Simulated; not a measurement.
# Bi2O3Br2Sr2, a composed functional: a self-consistent calculation at fixed positions

Program: an electronic-structure code (development build), plane waves with its own PAW datasets. The cell is a crystal's, with a point defect. It was generated, and needn't be a real material.

## Input

Lengths are in Å, energies in eV and positions fractional. Keys for the starting density, mixing and convergence are left out.

```yaml
crystal:
  lattice:
    - [6.060285, -0.061261, -0.036652]
    - [3.098252, -6.598297, 0.069251]
    - [0.035879, 0.077111, -5.795028]
  atoms:
    - { symbol: Bi, position: [0.073026, 0.838561, 0.754961] }
    - { symbol: Bi, position: [0.913312, 0.155296, 0.252727] }
    - { symbol: O, position: [0.759064, 0.992994, 0.498239] }
    - { symbol: O, position: [0.755898, 0.991101, 0.005662] }
    - { symbol: O, position: [0.24041, 0.00413, 0.486031] }
    - { symbol: Br, position: [0.738472, 0.518006, 0.753002] }
    - { symbol: Br, position: [0.24842, 0.497204, 0.258208] }
    - { symbol: Sr, position: [0.374037, 0.207464, 0.758956] }
    - { symbol: Sr, position: [0.616994, 0.78637, 0.245675] }
kpoints:
  mp_grid: { grid: [4, 3, 3], shift: [0.5, 0.5, 0.0] }
magnetization:
  spin_polarized: false
scf:
  occupations: { method: fermi_dirac, width: 0.021 }
  lower_state_search: "off"
hamiltonian:
  pseudopotentials: { kind: paw }
  xc: { exchange: { rpbe: 0.19, b88: 0.81 }, correlation: pbe }
basis:
  ecutwfc: 420
```

## Result

- Free energy: -39285.1740 eV per cell, -4365.0193 eV per atom (its zero depends on the PAW datasets)
- Energy extrapolated to zero smearing: -39285.1740 eV per cell
- Valence electrons: 82
- k-points at the start of the run: 18
- Spin: not polarised

Electrons near each atom are the smooth valence density's integral over a sphere (radii in Å: Bi 1.40, O 0.95, Br 1.40, Sr 1.40). The spheres may overlap, only waves up to 11 Å⁻¹ are summed, and the values aren't ionic charges.

| Atom | Electrons |
|---|---|
| Bi 1 | 12.66 |
| Bi 2 | 12.67 |
| O 3 | 5.59 |
| O 4 | 5.62 |
| O 5 | 5.58 |
| Br 6 | 6.07 |
| Br 7 | 6.07 |
| Sr 8 | 7.98 |
| Sr 9 | 8.03 |

Long-wave Fourier components of the smooth valence density, as its integral over the cell times exp(-iG·r), in electrons:

| h k l | d, Å | Re | Im |
|---|---|---|---|
| 0 1 0 | 6.565 | 23.4 | 1.36 |
| 0 0 1 | 5.793 | -5.00 | -0.78 |
| 1 1 0 | 5.545 | 8.12 | 6.28 |
| 1 0 0 | 5.459 | 10.6 | 6.15 |
| 0 1 -1 | 4.403 | 0.93 | 1.26 |
| 0 1 1 | 4.287 | -10.6 | -0.33 |
| 1 0 1 | 4.018 | 8.66 | 5.40 |
| 1 1 1 | 4.006 | -8.03 | 4.19 |
| 1 1 -1 | 4.005 | 6.90 | 6.06 |
| 1 0 -1 | 3.929 | -9.67 | 4.75 |
| 1 2 0 | 3.583 | 5.05 | 5.10 |
| 1 -1 0 | 3.513 | 8.69 | 4.94 |
| 0 2 0 | 3.282 | 4.93 | -0.58 |
| 1 2 -1 | 3.067 | 31.2 | 6.76 |

This state isn't known to be the ground state.
